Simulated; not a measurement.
# SbSe4Na3, a composed functional: a self-consistent calculation at fixed positions

Program: an electronic-structure code (development build), plane waves with its own PAW datasets. The cell is a slab in vacuum. It was generated, and needn't be a real material.

## Input

Lengths are in Å, energies in eV and positions fractional. Keys for the starting density, mixing and convergence are left out.

```yaml
crystal:
  lattice:
    - [6.264514, 0.0, 0.0]
    - [-2.006559, 6.251106, 0.0]
    - [0.0, 0.0, 20.21961482]
  atoms:
    - { symbol: Sb, position: [0.919924, 0.918124, 0.42346305] }
    - { symbol: Se, position: [0.098504, 0.107286, 0.51941726] }
    - { symbol: Se, position: [0.909729, 0.529041, 0.42398663] }
    - { symbol: Se, position: [0.514015, 0.917275, 0.42170627] }
    - { symbol: Se, position: [0.6048, 0.618191, 0.57961613] }
    - { symbol: Na, position: [0.168487, 0.683827, 0.54990303] }
    - { symbol: Na, position: [0.40857, 0.402603, 0.42038387] }
    - { symbol: Na, position: [0.672447, 0.184099, 0.55015829] }
kpoints:
  mp_grid: { grid: [3, 3, 1], shift: [0.5, 0.5, 0.0] }
magnetization:
  spin_polarized: false
scf:
  occupations: { method: fermi_dirac }
  lower_state_search: "off"
hamiltonian:
  pseudopotentials: { kind: paw }
  xc: { exchange: slater, correlation: lda }
efield:
  axis: 3
  dipole_correction: true
basis:
  ecutwfc: 420
```

## Result

- Free energy: -32270.8724 eV per cell, -4033.8590 eV per atom (its zero depends on the PAW datasets)
- Energy extrapolated to zero smearing: -32270.7447 eV per cell
- Valence electrons: 106
- k-points at the start of the run: 5
- Spin: not polarised

Electrons near each atom are the smooth valence density's integral over a sphere (radii in Å: Sb 1.40, Se 1.40, Na 1.40). The spheres may overlap, only waves up to 11 Å⁻¹ are summed, and the values aren't ionic charges.

| Atom | Electrons |
|---|---|
| Sb 1 | 13.19 |
| Se 2 | 15.04 |
| Se 3 | 14.91 |
| Se 4 | 14.89 |
| Se 5 | 14.73 |
| Na 6 | 8.20 |
| Na 7 | 8.16 |
| Na 8 | 8.18 |

Long-wave Fourier components of the smooth valence density, as its integral over the cell times exp(-iG·r), in electrons:

| h k l | d, Å | Re | Im |
|---|---|---|---|
| 0 0 1 | 20.220 | -95.5 | -10.8 |
| 0 0 2 | 10.110 | 67.4 | 17.4 |
| 0 0 3 | 6.740 | -30.2 | -17.2 |
| 0 1 0 | 6.251 | 3.46 | 12.4 |
| 0 1 1 | 5.972 | -2.56 | -15.0 |
| 0 1 -1 | 5.972 | -5.92 | -4.68 |
| 1 0 0 | 5.965 | 2.62 | 11.4 |
| 1 0 1 | 5.721 | -2.12 | -13.8 |
| 1 0 -1 | 5.721 | -5.36 | -4.38 |
| 0 1 2 | 5.317 | 3.22 | 11.3 |
| 0 1 -2 | 5.317 | 9.48 | -5.37 |
| 1 -1 0 | 5.178 | 10.6 | -1.34 |
| 1 0 2 | 5.137 | 3.69 | 10.5 |
| 1 0 -2 | 5.137 | 9.75 | -4.85 |

This state isn't known to be the ground state.
